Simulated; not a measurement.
# Mn3Pt3Sb3, r2SCAN +U: a self-consistent calculation at fixed positions

Program: an electronic-structure code (development build), plane waves with its own PAW datasets. The cell is a slab in vacuum. It was generated, and needn't be a real material.

## Input

Lengths are in Å, energies in eV and positions fractional. Keys for the starting density, mixing and convergence are left out.

```yaml
crystal:
  lattice:
    - [4.227728, 0.0, 0.0]
    - [2.114623, 3.659808, 0.0]
    - [0.0, 0.0, 19.376455]
  atoms:
    - { symbol: Mn, position: [0.381776, 0.465738, 0.093873] }
    - { symbol: Mn, position: [0.684689, 0.775263, 0.274119] }
    - { symbol: Mn, position: [0.101886, 0.110125, 0.451114] }
    - { symbol: Pt, position: [0.758955, 0.718914, 0.14472] }
    - { symbol: Pt, position: [0.071706, 0.100229, 0.308899] }
    - { symbol: Pt, position: [0.361331, 0.474306, 0.491544] }
    - { symbol: Sb, position: [0.049677, 0.094263, 0.027075] }
    - { symbol: Sb, position: [0.47122, 0.450517, 0.225701] }
    - { symbol: Sb, position: [0.784094, 0.730382, 0.404897] }
kpoints:
  mp_grid: { grid: [5, 5, 1], shift: [0.0, 0.0, 0.0] }
magnetization:
  spin_polarized: false
scf:
  occupations: { method: methfessel_paxton, width: 0.0458 }
  lower_state_search: "off"
hamiltonian:
  pseudopotentials: { kind: paw }
  xc: r2scan
  hubbard:
    projectors: all-electron-ortho-atomic
    sites: [{ species: Mn, l: d, u_eff: 4.7 }]
basis:
  ecutwfc: 500
```

## Result

- Free energy: -68801.0121 eV per cell, -7644.5569 eV per atom (its zero depends on the PAW datasets)
- Energy extrapolated to zero smearing: -68801.0123 eV per cell
- Valence electrons: 144
- k-points at the start of the run: 13
- Spin: not polarised

Electrons near each atom are the smooth valence density's integral over a sphere (radii in Å: Mn 1.40, Pt 1.40, Sb 1.40). The spheres may overlap, only waves up to 11 Å⁻¹ are summed, and the values aren't ionic charges.

| Atom | Electrons |
|---|---|
| Mn 1 | 14.53 |
| Mn 2 | 15.26 |
| Mn 3 | 14.74 |
| Pt 4 | 17.10 |
| Pt 5 | 17.15 |
| Pt 6 | 17.00 |
| Sb 7 | 12.98 |
| Sb 8 | 13.51 |
| Sb 9 | 13.27 |

Eigenvalues of the Hubbard occupation matrices (for one spin):

- Mn 1 3d: 0.10 0.10 0.83 0.89 0.96
- Mn 2 3d: 0.18 0.20 0.78 0.93 0.93
- Mn 3 3d: 0.08 0.16 0.79 0.93 0.96

Long-wave Fourier components of the smooth valence density, as its integral over the cell times exp(-iG·r), in electrons:

| h k l | d, Å | Re | Im |
|---|---|---|---|
| 0 0 1 | 19.377 | -12.7 | -84.3 |
| 0 0 2 | 9.688 | 8.68 | 0.23 |
| 0 0 3 | 6.459 | -12.6 | -21.3 |
| 0 0 4 | 4.844 | 18.7 | -1.29 |
| 0 0 5 | 3.875 | -23.0 | -26.9 |
| 1 1 0 | 3.661 | 3.17 | -9.12 |
| 1 0 0 | 3.661 | 1.93 | -1.68 |
| 0 1 0 | 3.660 | -7.85 | 5.92 |
| 1 1 1 | 3.598 | -4.10 | 9.32 |
| 1 1 -1 | 3.598 | 12.6 | -3.21 |
| 1 0 1 | 3.597 | 7.11 | 9.15 |
| 1 0 -1 | 3.597 | -16.0 | 3.46 |
| 0 1 1 | 3.596 | 9.10 | 4.82 |
| 0 1 -1 | 3.596 | -14.9 | -2.58 |

A later search on this cell and these settings reached a state 4.1 meV per atom lower, so the state above isn't the ground state.
